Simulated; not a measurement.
# Sn7Ce3Ni2, PBE: a self-consistent calculation at fixed positions

Program: an electronic-structure code (development build), plane waves with its own PAW datasets. The cell is disordered. It was generated, and needn't be a real material.

## Input

Lengths are in Å, energies in eV and positions fractional. Keys for the starting density, mixing and convergence are left out.

```yaml
crystal:
  lattice:
    - [6.795628, 0.485599, 0.859057]
    - [0.151723, 6.70777, -1.504189]
    - [-0.63174, -1.350112, 7.122912]
  atoms:
    - { symbol: Sn, position: [0.981693, 0.931458, 0.888148] }
    - { symbol: Sn, position: [0.585741, 0.917963, 0.831065] }
    - { symbol: Sn, position: [0.421853, 0.328666, 0.917729] }
    - { symbol: Ce, position: [0.668219, 0.261784, 0.255659] }
    - { symbol: Ce, position: [0.00481, 0.137379, 0.566164] }
    - { symbol: Ce, position: [0.300939, 0.562519, 0.632847] }
    - { symbol: Ni, position: [0.101013, 0.770643, 0.151408] }
    - { symbol: Ni, position: [0.24884, 0.118356, 0.177368] }
    - { symbol: Sn, position: [0.029076, 0.363831, 0.037782] }
    - { symbol: Sn, position: [0.924191, 0.654694, 0.426501] }
    - { symbol: Sn, position: [0.730935, 0.571947, 0.911569] }
    - { symbol: Sn, position: [0.488573, 0.036581, 0.519977] }
kpoints:
  mp_grid: { grid: [3, 3, 3], shift: [0.5, 0.0, 0.0] }
magnetization:
  spin_polarized: false
scf:
  occupations: { method: fermi_dirac }
  lower_state_search: "off"
hamiltonian:
  pseudopotentials: { kind: paw }
  xc: pbe
basis:
  ecutwfc: 420
```

## Result

- Free energy: -73574.2996 eV per cell, -6131.1916 eV per atom (its zero depends on the PAW datasets)
- Energy extrapolated to zero smearing: -73573.8662 eV per cell
- Valence electrons: 170
- k-points at the start of the run: 14
- Spin: not polarised

Electrons near each atom are the smooth valence density's integral over a sphere (radii in Å: Sn 1.40, Ce 1.40, Ni 1.38). The spheres may overlap, only waves up to 11 Å⁻¹ are summed, and the values aren't ionic charges.

| Atom | Electrons |
|---|---|
| Sn 1 | 12.44 |
| Sn 2 | 12.47 |
| Sn 3 | 12.44 |
| Ce 4 | 9.41 |
| Ce 5 | 9.36 |
| Ce 6 | 9.37 |
| Ni 7 | 17.38 |
| Ni 8 | 17.34 |
| Sn 9 | 12.52 |
| Sn 10 | 12.35 |
| Sn 11 | 12.30 |
| Sn 12 | 12.31 |

Long-wave Fourier components of the smooth valence density, as the integral over the cell of the density times exp(-iG·r), in electrons:

| h k l | d, Å | Re | Im |
|---|---|---|---|
| 1 0 0 | 6.843 | 15.8 | -11.4 |
| 0 0 1 | 6.670 | 26.9 | -3.23 |
| 0 1 0 | 6.291 | 13.3 | -3.78 |
| 0 1 -1 | 5.902 | 1.89 | -1.90 |
| 1 0 1 | 4.908 | -7.65 | -25.1 |
| 1 1 0 | 4.826 | -16.7 | 9.56 |
| 1 0 -1 | 4.654 | 25.5 | 15.3 |
| 1 1 -1 | 4.531 | 6.64 | -3.81 |
| 1 -1 0 | 4.459 | 3.95 | -30.0 |
| 1 -1 1 | 4.410 | -13.8 | 2.25 |
| 0 1 1 | 3.869 | -11.2 | -5.83 |
| 0 1 -2 | 3.601 | -3.20 | 3.58 |
| 1 1 1 | 3.489 | 1.12 | -4.71 |
| 2 0 0 | 3.422 | 20.1 | -10.9 |

This state isn't known to be the ground state. Spin polarisation was switched off, and a magnetic state may lie much lower.
